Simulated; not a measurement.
# Mo4S8Ga, PBE: a self-consistent calculation at fixed positions

Program: an electronic-structure code (development build), plane waves with its own PAW datasets. The cell is disordered. It was generated, and needn't be a real material.

## Input

Lengths are in Å, energies in eV and positions fractional. Keys for the starting density, mixing and convergence are left out.

```yaml
crystal:
  lattice:
    - [7.900276, 1.215987, 0.035604]
    - [-0.295541, 6.873791, 0.392958]
    - [-0.628378, -0.355285, 4.757539]
  atoms:
    - { symbol: Mo, position: [0.142985, 0.452391, 0.342608] }
    - { symbol: Mo, position: [0.213138, 0.895131, 0.312665] }
    - { symbol: Mo, position: [0.930804, 0.709236, 0.854866] }
    - { symbol: Mo, position: [0.857447, 0.126621, 0.261444] }
    - { symbol: S, position: [0.669917, 0.475024, 0.085248] }
    - { symbol: S, position: [0.514934, 0.622799, 0.493474] }
    - { symbol: S, position: [0.643409, 0.289962, 0.641281] }
    - { symbol: S, position: [0.379969, 0.849921, 0.850073] }
    - { symbol: S, position: [0.627444, 0.935902, 0.649372] }
    - { symbol: S, position: [0.652111, 0.824406, 0.165154] }
    - { symbol: S, position: [0.479104, 0.145739, 0.096305] }
    - { symbol: S, position: [0.190585, 0.172435, 0.779595] }
    - { symbol: Ga, position: [0.350194, 0.482285, 0.88769] }
kpoints:
  mp_grid: { grid: [3, 3, 4], shift: [0.0, 0.0, 0.5] }
magnetization:
  spin_polarized: false
scf:
  occupations: { method: fermi_dirac }
  lower_state_search: "off"
hamiltonian:
  pseudopotentials: { kind: paw }
  xc: pbe
basis:
  ecutwfc: 420
```

## Result

- Free energy: -30806.3772 eV per cell, -2369.7213 eV per atom (its zero depends on the PAW datasets)
- Energy extrapolated to zero smearing: -30806.1211 eV per cell
- Valence electrons: 117
- k-points at the start of the run: 18
- Spin: not polarised

Electrons near each atom are the smooth valence density's integral over a sphere (radii in Å: Mo 1.40, S 1.32, Ga 1.40). The spheres may overlap, only waves up to 11 Å⁻¹ are summed, and the values aren't ionic charges.

| Atom | Electrons |
|---|---|
| Mo 1 | 12.09 |
| Mo 2 | 12.10 |
| Mo 3 | 12.02 |
| Mo 4 | 12.08 |
| S 5 | 5.22 |
| S 6 | 5.24 |
| S 7 | 5.16 |
| S 8 | 5.37 |
| S 9 | 5.26 |
| S 10 | 5.33 |
| S 11 | 5.21 |
| S 12 | 5.12 |
| Ga 13 | 11.93 |

Long-wave Fourier components of the smooth valence density, as the integral over the cell of the density times exp(-iG·r), in electrons:

| h k l | d, Å | Re | Im |
|---|---|---|---|
| 1 0 0 | 7.872 | -1.89 | -8.73 |
| 0 1 0 | 6.850 | -2.92 | 5.59 |
| 1 1 0 | 5.471 | 4.75 | 10.2 |
| 1 -1 0 | 4.909 | 0.14 | 8.04 |
| 0 0 1 | 4.767 | 7.27 | -8.11 |
| 1 0 -1 | 4.347 | -3.96 | 12.0 |
| 2 0 0 | 3.936 | -9.08 | 0.46 |
| 0 1 1 | 3.919 | -12.1 | -6.42 |
| 0 1 -1 | 3.907 | 1.60 | 13.2 |
| 1 0 1 | 3.853 | -4.31 | -8.36 |
| 1 1 -1 | 3.769 | 5.08 | 18.0 |
| 2 1 0 | 3.586 | -6.64 | 6.19 |
| 1 -1 -1 | 3.579 | -1.34 | -17.3 |
| 1 1 1 | 3.442 | -11.3 | -1.14 |

This state isn't known to be the ground state.
